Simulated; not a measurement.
# Cl2N2Mg2, PBE0: a self-consistent calculation at fixed positions

Program: an electronic-structure code (development build), plane waves with its own PAW datasets. The cell is a known structure type with other elements put in, at an estimated volume. It was generated, and needn't be a real material.

## Input

Lengths are in Å, energies in eV and positions fractional. Keys for the starting density, mixing and convergence are left out.

```yaml
crystal:
  lattice:
    - [3.952407, 0.0, 0.0]
    - [0.0, 3.27075, 0.0]
    - [0.0, 0.0, 7.833536]
  atoms:
    - { symbol: Cl, position: [0.0, 0.0, 0.33] }
    - { symbol: Cl, position: [0.5, 0.5, 0.67] }
    - { symbol: "N", position: [0.0, 0.0, 0.95] }
    - { symbol: "N", position: [0.5, 0.5, 0.05] }
    - { symbol: Mg, position: [0.0, 0.5, 0.1] }
    - { symbol: Mg, position: [0.5, 0.0, 0.9] }
kpoints:
  mp_grid: { grid: [3, 3, 1], shift: [0, 0, 0] }
magnetization:
  spin_polarized: false
scf:
  occupations: { method: fermi_dirac, width: 0.0257 }
hamiltonian:
  pseudopotentials: { kind: paw }
  xc: pbe0
basis:
  ecutwfc: 420
```

## Result

The hybrid ran on the mesh above. Its free energy and density were then corrected to a 5×6×3 mesh, by adding the change that a PBE run showed between the two meshes.

- Free energy: -6773.3572 eV per cell, -1128.8929 eV per atom (its zero depends on the PAW datasets)
- Valence electrons: 44
- k-points at the start of the run: 4
- Spin: not polarised

Electrons near each atom are the smooth valence density's integral over a sphere (radii in Å: Cl 1.28, N 1.02, Mg 1.40). The spheres may overlap, only waves up to 11 Å⁻¹ are summed, and the values aren't ionic charges.

| Atom | Electrons |
|---|---|
| Cl 1 | 6.16 |
| Cl 2 | 6.16 |
| N 3 | 4.60 |
| N 4 | 4.60 |
| Mg 5 | 9.97 |
| Mg 6 | 9.97 |

Long-wave Fourier components of the smooth valence density, as its integral over the cell times exp(-iG·r), in electrons:

| h k l | d, Å | Re | Im |
|---|---|---|---|
| 0 0 1 | 7.833 | 17.8 | 0.00 |
| 0 0 2 | 3.917 | 6.25 | 0.00 |
| 1 0 1 | 3.529 | 0.00 | -14.0 |
| 1 0 -1 | 3.529 | 0.00 | 14.0 |
| 0 1 1 | 3.018 | 0.00 | 4.20 |
| 0 1 -1 | 3.018 | 0.00 | -4.20 |
| 1 0 2 | 2.782 | 0.00 | -4.25 |
| 1 0 -2 | 2.782 | 0.00 | 4.25 |
| 0 0 3 | 2.611 | 5.14 | 0.00 |
| 1 1 0 | 2.520 | -2.42 | 0.00 |
| 1 -1 0 | 2.520 | -2.42 | 0.00 |
| 0 1 2 | 2.510 | 0.00 | 20.0 |
| 0 1 -2 | 2.510 | 0.00 | -20.0 |
| 1 1 1 | 2.399 | -7.51 | 0.00 |

This state isn't known to be the ground state.
